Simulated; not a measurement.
# Re2Rh2Si2, a composed functional: a self-consistent calculation at fixed positions

Program: an electronic-structure code (development build), plane waves with its own PAW datasets. The cell is a known structure type with other elements put in, at an estimated volume. It was generated, and needn't be a real material.

## Input

Lengths are in Å, energies in eV and positions fractional. Keys for the starting density, mixing and convergence are left out.

```yaml
crystal:
  lattice:
    - [3.107112, 0.0, 0.0]
    - [0.0, 3.107112, 0.0]
    - [0.0, 0.0, 7.834413]
  atoms:
    - { symbol: Re, position: [0.75, 0.75, 0.73063] }
    - { symbol: Re, position: [0.25, 0.25, 0.26937] }
    - { symbol: Rh, position: [0.25, 0.25, 0.9146] }
    - { symbol: Rh, position: [0.75, 0.75, 0.0854] }
    - { symbol: Si, position: [0.75, 0.75, 0.4152] }
    - { symbol: Si, position: [0.25, 0.25, 0.5848] }
kpoints:
  mp_grid: { grid: [6, 6, 3], shift: [0.0, 0.0, 0.5] }
magnetization:
  spin_polarized: false
scf:
  occupations: { method: fermi_dirac }
  lower_state_search: "off"
hamiltonian:
  pseudopotentials: { kind: paw }
  xc: { exchange: { rpbe: 0.7, rpw86: 0.3 }, correlation: pbe }
basis:
  ecutwfc: 420
```

## Result

- Free energy: -35923.9217 eV per cell, -5987.3203 eV per atom (its zero depends on the PAW datasets)
- Energy extrapolated to zero smearing: -35923.8522 eV per cell
- Valence electrons: 72
- k-points at the start of the run: 20
- Spin: not polarised

Electrons near each atom are the smooth valence density's integral over a sphere (radii in Å: Re 1.40, Rh 1.40, Si 1.40). The spheres may overlap, only waves up to 11 Å⁻¹ are summed, and the values aren't ionic charges.

| Atom | Electrons |
|---|---|
| Re 1 | 14.12 |
| Re 2 | 14.12 |
| Rh 3 | 16.79 |
| Rh 4 | 16.79 |
| Si 5 | 4.34 |
| Si 6 | 4.34 |

Long-wave Fourier components of the smooth valence density, as its integral over the cell times exp(-iG·r), in electrons:

| h k l | d, Å | Re | Im |
|---|---|---|---|
| 0 0 1 | 7.834 | 18.1 | 0.00 |
| 0 0 2 | 3.917 | -6.01 | 0.00 |
| 0 1 1 | 2.888 | -4.10 | 0.00 |
| 0 1 -1 | 2.888 | 4.10 | 0.00 |
| 1 0 1 | 2.888 | -4.10 | 0.00 |
| 1 0 -1 | 2.888 | 4.10 | 0.00 |
| 0 0 3 | 2.611 | 4.43 | 0.00 |
| 0 1 2 | 2.434 | 17.6 | 0.00 |
| 0 1 -2 | 2.434 | -17.6 | 0.00 |
| 1 0 2 | 2.434 | 17.6 | 0.00 |
| 1 0 -2 | 2.434 | -17.6 | 0.00 |
| 1 1 0 | 2.197 | -26.5 | 0.00 |
| 1 -1 0 | 2.197 | 26.5 | 0.00 |
| 1 1 1 | 2.115 | -10.9 | 0.00 |

This state isn't known to be the ground state.
